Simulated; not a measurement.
# SnTiPt, PBE with spin-orbit coupling: a self-consistent calculation at fixed positions

Program: an electronic-structure code (development build), plane waves with its own PAW datasets. The cell matches entry 1522660 of the Crystallography Open Database, at 0.974 times its volume per atom.

## Input

Lengths are in Å, energies in eV and positions fractional. Keys for the starting density, mixing and convergence are left out.

```yaml
crystal:
  lattice:
    - [0.0, 3.053223, 3.053223]
    - [3.053223, 0.0, 3.053223]
    - [3.053223, 3.053223, 0.0]
  atoms:
    - { symbol: Sn, position: [0.5, 0.5, 0.5] }
    - { symbol: Ti, position: [0.0, 0.0, 0.0], spin: 1, spin_axis: [0.70711, 0.70711, 0.0] }
    - { symbol: Pt, position: [0.25, 0.25, 0.25] }
kpoints:
  mp_grid: { grid: [5, 5, 5], shift: [0.0, 0.0, 0.0] }
magnetization:
  noncollinear: true
  spin_orbit: true
scf:
  occupations: { method: fermi_dirac, width: 0.0405 }
hamiltonian:
  pseudopotentials: { kind: paw_fr }
  xc: pbe
basis:
  ecutwfc: 420
```

## Result

- Free energy: -21086.0938 eV per cell, -7028.6979 eV per atom (its zero depends on the PAW datasets)
- Energy extrapolated to zero smearing: -21086.0938 eV per cell
- Valence electrons: 44
- k-points at the start of the run: 45
- Spin: spinor wavefunctions, with every site's spin moment under 0.01 μB

Electrons near each atom are the smooth valence density's integral over a sphere (radii in Å: Sn 1.40, Ti 1.40, Pt 1.40). The spheres may overlap, only waves up to 11 Å⁻¹ are summed, and the values aren't ionic charges.

| Atom | Electrons |
|---|---|
| Sn 1 | 12.57 |
| Ti 2 | 10.94 |
| Pt 3 | 17.36 |

Long-wave Fourier components of the smooth valence density, as the integral over the cell of the density times exp(-iG·r), in electrons:

| h k l | d, Å | Re | Im |
|---|---|---|---|
| 0 1 0 | 3.526 | -1.10 | -12.4 |
| 1 0 0 | 3.526 | -1.10 | -12.4 |
| 1 1 1 | 3.526 | -1.10 | 12.4 |
| 0 0 1 | 3.526 | -1.10 | -12.4 |
| 0 1 1 | 3.053 | 4.62 | 0.00 |
| 1 0 1 | 3.053 | 4.62 | 0.00 |
| 1 1 0 | 3.053 | 4.62 | 0.00 |
| 0 1 -1 | 2.159 | 18.2 | 0.00 |
| 1 0 -1 | 2.159 | 18.2 | 0.00 |
| 1 1 2 | 2.159 | 18.2 | 0.00 |
| 1 2 1 | 2.159 | 18.2 | 0.00 |
| 1 -1 0 | 2.159 | 18.2 | 0.00 |
| 2 1 1 | 2.159 | 18.2 | 0.00 |
| 0 2 1 | 1.841 | -0.33 | 5.29 |

This state isn't known to be the ground state.
